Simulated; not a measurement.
# YbCd6GeTe, a composed functional: a self-consistent calculation at fixed positions

Program: an electronic-structure code (development build), plane waves with its own PAW datasets. The cell is a known structure type with other elements put in, at an estimated volume. It was generated, and needn't be a real material.

## Input

Lengths are in Å, energies in eV and positions fractional. Keys for the starting density, mixing and convergence are left out.

```yaml
crystal:
  lattice:
    - [2.99796985, 5.1926364, 0.0]
    - [-2.99796985, 5.1926364, 0.0]
    - [0.0, 0.0, 6.39634314]
  atoms:
    - { symbol: Yb, position: [0.0, 0.0, 0.0] }
    - { symbol: Cd, position: [0.38, 0.625, 0.3111] }
    - { symbol: Cd, position: [0.995, 0.38, 0.3111] }
    - { symbol: Cd, position: [0.625, 0.995, 0.3111] }
    - { symbol: Cd, position: [0.995, 0.625, 0.6889] }
    - { symbol: Cd, position: [0.625, 0.38, 0.6889] }
    - { symbol: Cd, position: [0.38, 0.995, 0.6889] }
    - { symbol: Ge, position: [0.6667, 0.6666, 0.5] }
    - { symbol: Te, position: [0.3333, 0.3334, 0.5] }
kpoints:
  mp_grid: { grid: [4, 4, 3], shift: [0.0, 0.0, 0.0] }
magnetization:
  spin_polarized: false
scf:
  occupations: { method: gaussian, width: 0.0906 }
  lower_state_search: "off"
hamiltonian:
  pseudopotentials: { kind: paw }
  xc:
    exchange: { pbe: { weight: 1.0, kappa: 0.497, mu: 0.214 } }
    correlation: lda
basis:
  ecutwfc: 420
```

## Result

- Free energy: -74953.5074 eV per cell, -8328.1675 eV per atom (its zero depends on the PAW datasets)
- Energy extrapolated to zero smearing: -74953.4955 eV per cell
- Valence electrons: 174
- k-points at the start of the run: 17
- Spin: not polarised

Electrons near each atom are the smooth valence density's integral over a sphere (radii in Å: Yb 1.40, Cd 1.40, Ge 1.40, Te 1.40). The spheres may overlap, only waves up to 11 Å⁻¹ are summed, and the values aren't ionic charges.

| Atom | Electrons |
|---|---|
| Yb 1 | 22.11 |
| Cd 2 | 19.43 |
| Cd 3 | 19.43 |
| Cd 4 | 19.43 |
| Cd 5 | 19.43 |
| Cd 6 | 19.43 |
| Cd 7 | 19.43 |
| Ge 8 | 14.81 |
| Te 9 | 15.80 |

Long-wave Fourier components of the smooth valence density, as its integral over the cell times exp(-iG·r), in electrons:

| h k l | d, Å | Re | Im |
|---|---|---|---|
| 0 0 1 | 6.396 | -45.5 | 0.00 |
| 1 0 0 | 5.193 | -6.98 | 1.13 |
| 1 1 0 | 5.193 | -6.98 | -1.13 |
| 0 1 0 | 5.193 | -6.99 | 1.13 |
| 1 0 1 | 4.031 | 35.5 | -0.34 |
| 1 0 -1 | 4.031 | 35.5 | -0.34 |
| 1 1 1 | 4.031 | 35.5 | 0.34 |
| 1 1 -1 | 4.031 | 35.5 | 0.34 |
| 0 1 1 | 4.031 | 35.5 | -0.34 |
| 0 1 -1 | 4.031 | 35.5 | -0.34 |
| 0 0 2 | 3.198 | -23.4 | 0.00 |
| 2 1 0 | 2.998 | -2.04 | 0.00 |
| 1 2 0 | 2.998 | -2.04 | 0.00 |
| 1 -1 0 | 2.998 | -2.04 | 0.00 |

This state isn't known to be the ground state.
